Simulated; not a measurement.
# S4Al2Cd, a composed functional: a self-consistent calculation at fixed positions

Program: an electronic-structure code (development build), plane waves with its own PAW datasets. The cell is a known structure type with other elements put in, then strained and with its atoms displaced. It was generated, and needn't be a real material.

## Input

Lengths are in Å, energies in eV and positions fractional. Keys for the starting density, mixing and convergence are left out.

```yaml
crystal:
  lattice:
    - [-0.000878, 5.497269, 0.017878]
    - [5.492043, -0.000878, 0.00762]
    - [2.738502, 2.731584, -5.072911]
  atoms:
    - { symbol: S, position: [0.400204, 0.408048, 0.724188] }
    - { symbol: S, position: [0.596567, 0.147159, 0.258932] }
    - { symbol: S, position: [0.870769, 0.861612, 0.734487] }
    - { symbol: S, position: [0.124165, 0.584644, 0.274805] }
    - { symbol: Al, position: [0.758512, 0.25239, 0.493708] }
    - { symbol: Al, position: [0.51569, 0.504422, 0.99363] }
    - { symbol: Cd, position: [0.001307, 0.001706, 0.005398] }
kpoints:
  mp_grid: { grid: [2, 2, 2], shift: [0, 0, 0] }
magnetization:
  spin_polarized: false
scf:
  occupations: { method: fermi_dirac, width: 0.041 }
hamiltonian:
  pseudopotentials: { kind: paw }
  xc:
    exchange: pbe
    correlation: pbe
    exx: { coeff: 0.465, omega: 0.141 }
basis:
  ecutwfc: 420
```

## Result

The hybrid ran on the mesh above. Its free energy and density were then corrected to a 4×4×4 mesh, by adding the change that a PBE run showed between the two meshes.

- Free energy: -12958.1322 eV per cell, -1851.1617 eV per atom (its zero depends on the PAW datasets)
- Valence electrons: 50
- k-points at the start of the run: 8
- Spin: not polarised

Electrons near each atom are the smooth valence density's integral over a sphere (radii in Å: S 1.32, Al 1.40, Cd 1.40). The spheres may overlap, only waves up to 11 Å⁻¹ are summed, and the values aren't ionic charges.

| Atom | Electrons |
|---|---|
| S 1 | 5.46 |
| S 2 | 5.54 |
| S 3 | 5.51 |
| S 4 | 5.52 |
| Al 5 | 2.44 |
| Al 6 | 2.52 |
| Cd 7 | 18.78 |

Long-wave Fourier components of the smooth valence density, as its integral over the cell times exp(-iG·r), in electrons:

| h k l | d, Å | Re | Im |
|---|---|---|---|
| 0 0 1 | 5.086 | 14.8 | -0.60 |
| 1 0 0 | 4.849 | 14.4 | 1.44 |
| 0 1 0 | 4.838 | 13.2 | -1.88 |
| 0 1 1 | 4.827 | 13.7 | 0.83 |
| 1 0 1 | 4.823 | 14.1 | -1.55 |
| 1 -1 0 | 3.886 | 15.6 | -0.30 |
| 1 1 1 | 3.885 | 15.5 | -0.55 |
| 1 1 0 | 3.097 | 14.6 | 10.7 |
| 1 -1 -1 | 3.092 | 14.8 | -10.7 |
| 1 -1 1 | 3.084 | 14.4 | 10.5 |
| 1 1 2 | 3.077 | 15.0 | -12.3 |
| 1 0 -1 | 2.894 | 13.4 | 0.44 |
| 0 1 -1 | 2.889 | 14.6 | 0.30 |
| 0 1 2 | 2.881 | 13.5 | -1.21 |

This state isn't known to be the ground state.
